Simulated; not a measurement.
# CaSnB2O6, a composed functional: a self-consistent calculation at fixed positions

Program: an electronic-structure code (development build), plane waves with its own PAW datasets. The cell is strained, with displaced atoms. It was generated, and needn't be a real material.

## Input

Lengths are in Å, energies in eV and positions fractional. Keys for the starting density, mixing and convergence are left out.

```yaml
crystal:
  lattice:
    - [2.386222, 4.131173, -0.008002]
    - [-2.378174, 4.126526, 0.026584]
    - [-2.419017, 1.385793, 5.303097]
  atoms:
    - { symbol: Ca, position: [0.009786, 0.985958, 0.008804] }
    - { symbol: Sn, position: [0.490543, 0.009654, 0.505241] }
    - { symbol: B, position: [0.241505, 0.510342, 0.727936] }
    - { symbol: B, position: [0.744583, 0.486198, 0.28124] }
    - { symbol: O, position: [0.519317, 0.209135, 0.730091] }
    - { symbol: O, position: [0.270532, 0.799156, 0.717778] }
    - { symbol: O, position: [0.933652, 0.565416, 0.72405] }
    - { symbol: O, position: [0.477118, 0.78753, 0.281912] }
    - { symbol: O, position: [0.724436, 0.214067, 0.277244] }
    - { symbol: O, position: [0.051371, 0.447506, 0.274578] }
kpoints:
  mp_grid: { grid: [5, 5, 4], shift: [0.0, 0.0, 0.0] }
magnetization:
  spin_polarized: false
scf:
  occupations: { method: fermi_dirac }
  lower_state_search: "off"
hamiltonian:
  pseudopotentials: { kind: paw }
  xc: { exchange: { rpbe: 0.42, slater: 0.58 }, correlation: lda }
basis:
  ecutwfc: 420
```

## Result

- Free energy: -11473.9266 eV per cell, -1147.3927 eV per atom (its zero depends on the PAW datasets)
- Energy extrapolated to zero smearing: -11473.9266 eV per cell
- Valence electrons: 66
- k-points at the start of the run: 51
- Spin: not polarised

Electrons near each atom are the smooth valence density's integral over a sphere (radii in Å: Ca 1.40, Sn 1.40, B 1.15, O 0.95). The spheres may overlap, only waves up to 11 Å⁻¹ are summed, and the values aren't ionic charges.

| Atom | Electrons |
|---|---|
| Ca 1 | 8.62 |
| Sn 2 | 13.18 |
| B 3 | 5.22 |
| B 4 | 5.46 |
| O 5 | 5.95 |
| O 6 | 5.93 |
| O 7 | 5.97 |
| O 8 | 5.95 |
| O 9 | 5.95 |
| O 10 | 5.96 |

Long-wave Fourier components of the smooth valence density, as the integral over the cell of the density times exp(-iG·r), in electrons:

| h k l | d, Å | Re | Im |
|---|---|---|---|
| 0 0 1 | 5.282 | -9.63 | -0.04 |
| 0 1 1 | 4.005 | -5.54 | 1.23 |
| 1 1 0 | 3.991 | -4.68 | -0.15 |
| 1 0 0 | 3.987 | -4.92 | -0.68 |
| 1 0 -1 | 3.678 | 8.35 | 0.84 |
| 1 1 1 | 3.668 | 6.97 | -0.42 |
| 0 1 0 | 3.635 | 8.48 | 0.29 |
| 0 1 2 | 2.878 | 20.2 | -1.18 |
| 1 1 -1 | 2.852 | 20.4 | 1.58 |
| 1 0 1 | 2.844 | 19.7 | -0.34 |
| 0 0 2 | 2.641 | -13.1 | -0.65 |
| 1 0 -2 | 2.527 | 1.64 | -0.32 |
| 1 1 2 | 2.520 | 1.37 | -0.04 |
| 0 1 -1 | 2.495 | 1.50 | -0.08 |

This state isn't known to be the ground state.
